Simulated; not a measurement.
# Rb4Ru4Te4, r2SCAN: a self-consistent calculation at fixed positions

Program: an electronic-structure code (development build), plane waves with its own PAW datasets. The cell is a known structure type with other elements put in, at an estimated volume. It was generated, and needn't be a real material.

## Input

Lengths are in Å, energies in eV and positions fractional. Keys for the starting density, mixing and convergence are left out.

```yaml
crystal:
  lattice:
    - [6.557052, 0.0, 0.0]
    - [0.0, 4.437759, 0.0]
    - [0.0, 0.0, 13.563255]
  atoms:
    - { symbol: Rb, position: [0.37413, 0.25, 0.65349] }
    - { symbol: Rb, position: [0.12587, 0.75, 0.15349] }
    - { symbol: Rb, position: [0.87413, 0.25, 0.84651] }
    - { symbol: Rb, position: [0.62587, 0.75, 0.34651] }
    - { symbol: Ru, position: [0.92535, 0.25, 0.53337] }
    - { symbol: Ru, position: [0.57465, 0.75, 0.03337] }
    - { symbol: Ru, position: [0.42535, 0.25, 0.96663] }
    - { symbol: Ru, position: [0.07465, 0.75, 0.46663] }
    - { symbol: Te, position: [0.17383, 0.25, 0.3779] }
    - { symbol: Te, position: [0.32617, 0.75, 0.8779] }
    - { symbol: Te, position: [0.67383, 0.25, 0.1221] }
    - { symbol: Te, position: [0.82617, 0.75, 0.6221] }
kpoints:
  mp_grid: { grid: [3, 4, 2], shift: [0.0, 0.5, 0.0] }
magnetization:
  spin_polarized: false
scf:
  occupations: { method: fermi_dirac }
  lower_state_search: "off"
hamiltonian:
  pseudopotentials: { kind: paw }
  xc: r2scan
basis:
  ecutwfc: 500
```

## Result

- Free energy: -64655.9128 eV per cell, -5387.9927 eV per atom (its zero depends on the PAW datasets)
- Energy extrapolated to zero smearing: -64655.7663 eV per cell
- Valence electrons: 164
- k-points at the start of the run: 8
- Spin: not polarised

Electrons near each atom are the smooth valence density's integral over a sphere (radii in Å: Rb 1.40, Ru 1.40, Te 1.40). The spheres may overlap, only waves up to 11 Å⁻¹ are summed, and the values aren't ionic charges.

| Atom | Electrons |
|---|---|
| Rb 1 | 7.47 |
| Rb 2 | 7.47 |
| Rb 3 | 7.47 |
| Rb 4 | 7.47 |
| Ru 5 | 15.18 |
| Ru 6 | 15.18 |
| Ru 7 | 15.18 |
| Ru 8 | 15.18 |
| Te 9 | 14.25 |
| Te 10 | 14.25 |
| Te 11 | 14.25 |
| Te 12 | 14.25 |

Long-wave Fourier components of the smooth valence density, as its integral over the cell times exp(-iG·r), in electrons:

| h k l | d, Å | Re | Im |
|---|---|---|---|
| 0 0 2 | 6.782 | 44.4 | 0.00 |
| 1 0 1 | 5.903 | -55.5 | 0.00 |
| 1 0 -1 | 5.903 | -55.5 | 0.00 |
| 1 0 2 | 4.714 | 37.4 | 0.00 |
| 1 0 -2 | 4.714 | -37.4 | 0.00 |
| 0 1 1 | 4.218 | -3.78 | 0.00 |
| 0 1 -1 | 4.218 | 3.78 | 0.00 |
| 1 0 3 | 3.722 | -33.3 | 0.00 |
| 1 0 -3 | 3.722 | -33.3 | 0.00 |
| 1 1 1 | 3.547 | 16.0 | 0.00 |
| 1 1 -1 | 3.547 | 16.0 | 0.00 |
| 1 -1 1 | 3.547 | -16.0 | 0.00 |
| 1 -1 -1 | 3.547 | -16.0 | 0.00 |
| 0 0 4 | 3.391 | -27.3 | 0.00 |

This state isn't known to be the ground state.
